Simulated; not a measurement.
# Ge4Rh8, revPBE: a self-consistent calculation at fixed positions

Program: an electronic-structure code (development build), plane waves with its own PAW datasets. The cell matches entry 9009208 of the Crystallography Open Database, at 1.029 times its volume per atom.

## Input

Lengths are in Å, energies in eV and positions fractional. Keys for the starting density, mixing and convergence are left out.

```yaml
crystal:
  lattice:
    - [7.641477, 0.0, 0.0]
    - [0.0, 5.491365, 0.0]
    - [0.0, 0.0, 4.037769]
  atoms:
    - { symbol: Ge, position: [0.605, 0.713, 0.25] }
    - { symbol: Ge, position: [0.395, 0.287, 0.75] }
    - { symbol: Ge, position: [0.105, 0.787, 0.75] }
    - { symbol: Ge, position: [0.895, 0.213, 0.25] }
    - { symbol: Rh, position: [0.207, 0.029, 0.25] }
    - { symbol: Rh, position: [0.793, 0.971, 0.75] }
    - { symbol: Rh, position: [0.707, 0.471, 0.75] }
    - { symbol: Rh, position: [0.293, 0.529, 0.25] }
    - { symbol: Rh, position: [0.571, 0.163, 0.25] }
    - { symbol: Rh, position: [0.429, 0.837, 0.75] }
    - { symbol: Rh, position: [0.071, 0.337, 0.75] }
    - { symbol: Rh, position: [0.929, 0.663, 0.25] }
kpoints:
  mp_grid: { grid: [3, 4, 5], shift: [0.0, 0.0, 0.0] }
magnetization:
  spin_polarized: false
scf:
  occupations: { method: gaussian, width: 0.1218 }
  lower_state_search: "off"
hamiltonian:
  pseudopotentials: { kind: paw }
  xc: revpbe
basis:
  ecutwfc: 420
```

## Result

- Free energy: -68467.2427 eV per cell, -5705.6036 eV per atom (its zero depends on the PAW datasets)
- Energy extrapolated to zero smearing: -68467.1964 eV per cell
- Valence electrons: 192
- k-points at the start of the run: 18
- Spin: not polarised

Electrons near each atom are the smooth valence density's integral over a sphere (radii in Å: Ge 1.40, Rh 1.40). The spheres may overlap, only waves up to 11 Å⁻¹ are summed, and the values aren't ionic charges.

| Atom | Electrons |
|---|---|
| Ge 1 | 13.41 |
| Ge 2 | 13.41 |
| Ge 3 | 13.41 |
| Ge 4 | 13.41 |
| Rh 5 | 16.37 |
| Rh 6 | 16.37 |
| Rh 7 | 16.37 |
| Rh 8 | 16.37 |
| Rh 9 | 16.48 |
| Rh 10 | 16.48 |
| Rh 11 | 16.48 |
| Rh 12 | 16.48 |

Long-wave Fourier components of the smooth valence density, as its integral over the cell times exp(-iG·r), in electrons:

| h k l | d, Å | Re | Im |
|---|---|---|---|
| 1 1 0 | 4.459 | -2.89 | 0.00 |
| 1 -1 0 | 4.459 | -2.89 | 0.00 |
| 2 0 0 | 3.821 | -0.77 | 0.00 |
| 2 1 0 | 3.136 | 3.50 | 0.00 |
| 2 -1 0 | 3.136 | -3.50 | 0.00 |
| 1 1 1 | 2.993 | 1.26 | 0.00 |
| 1 1 -1 | 2.993 | -1.26 | 0.00 |
| 1 -1 1 | 2.993 | -1.26 | 0.00 |
| 1 -1 -1 | 2.993 | 1.26 | 0.00 |
| 0 2 0 | 2.746 | -13.8 | 0.00 |
| 1 2 0 | 2.584 | 11.2 | 0.00 |
| 1 -2 0 | 2.584 | -11.2 | 0.00 |
| 2 1 1 | 2.477 | -24.8 | 0.00 |
| 2 1 -1 | 2.477 | 24.8 | 0.00 |

This state isn't known to be the ground state.
